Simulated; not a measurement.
# Zr2In2Au4Ba2Te2, r2SCAN: a self-consistent calculation at fixed positions

Program: an electronic-structure code (development build), plane waves with its own PAW datasets. The cell is a stack of two films. It was generated, and needn't be a real material.

## Input

Lengths are in Å, energies in eV and positions fractional. Keys for the starting density, mixing and convergence are left out.

```yaml
crystal:
  lattice:
    - [4.72458, 0.00097, -0.002796]
    - [2.36145, -4.110626, -0.011739]
    - [-0.009611, 0.041052, 16.366022]
  atoms:
    - { symbol: Zr, position: [0.583727, 0.467992, 0.083025] }
    - { symbol: Zr, position: [0.891931, 0.821019, 0.322191] }
    - { symbol: In, position: [0.260857, 0.123853, 0.203109] }
    - { symbol: In, position: [0.602504, 0.471737, 0.434825] }
    - { symbol: Au, position: [0.25566, 0.125706, 0.032565] }
    - { symbol: Au, position: [0.548814, 0.521692, 0.264699] }
    - { symbol: Au, position: [0.87491, 0.850696, 0.144191] }
    - { symbol: Au, position: [0.228149, 0.169079, 0.38352] }
    - { symbol: Ba, position: [0.20289, 0.140291, 0.546608] }
    - { symbol: Ba, position: [0.552525, 0.474222, 0.782072] }
    - { symbol: Te, position: [0.854001, 0.829566, 0.675398] }
    - { symbol: Te, position: [0.225081, 0.14905, 0.905389] }
kpoints:
  mp_grid: { grid: [5, 5, 2], shift: [0.0, 0.0, 0.0] }
magnetization:
  spin_polarized: false
scf:
  occupations: { method: fermi_dirac }
  lower_state_search: "off"
hamiltonian:
  pseudopotentials: { kind: paw }
  xc: r2scan
basis:
  ecutwfc: 500
```

## Result

- Free energy: -98191.4367 eV per cell, -8182.6197 eV per atom (its zero depends on the PAW datasets)
- Energy extrapolated to zero smearing: -98191.3741 eV per cell
- Valence electrons: 178
- k-points at the start of the run: 26
- Spin: not polarised

Electrons near each atom are the smooth valence density's integral over a sphere (radii in Å: Zr 1.40, In 1.40, Au 1.40, Ba 1.40, Te 1.40). The spheres may overlap, only waves up to 11 Å⁻¹ are summed, and the values aren't ionic charges.

| Atom | Electrons |
|---|---|
| Zr 1 | 9.87 |
| Zr 2 | 9.92 |
| In 3 | 11.63 |
| In 4 | 11.66 |
| Au 5 | 18.50 |
| Au 6 | 18.06 |
| Au 7 | 18.01 |
| Au 8 | 18.12 |
| Ba 9 | 7.51 |
| Ba 10 | 7.42 |
| Te 11 | 14.30 |
| Te 12 | 14.80 |

Long-wave Fourier components of the smooth valence density, as its integral over the cell times exp(-iG·r), in electrons:

| h k l | d, Å | Re | Im |
|---|---|---|---|
| 0 0 1 | 16.366 | 9.83 | -48.1 |
| 0 0 2 | 8.183 | -10.4 | -1.65 |
| 0 0 3 | 5.455 | 11.7 | -13.8 |
| 0 1 0 | 4.111 | 15.5 | -16.1 |
| 1 0 0 | 4.097 | -5.34 | -14.6 |
| 1 1 0 | 4.096 | -15.2 | -18.6 |
| 0 0 4 | 4.091 | -12.8 | 8.59 |
| 0 1 -1 | 3.992 | 15.4 | -10.7 |
| 0 1 1 | 3.982 | 9.85 | -3.36 |
| 1 1 -1 | 3.977 | -0.20 | 0.05 |
| 1 0 1 | 3.976 | -2.71 | -3.81 |
| 1 0 -1 | 3.973 | 2.43 | -21.6 |
| 1 1 1 | 3.970 | -15.4 | -9.33 |
| 0 1 -2 | 3.681 | -13.7 | -16.1 |

This state isn't known to be the ground state.
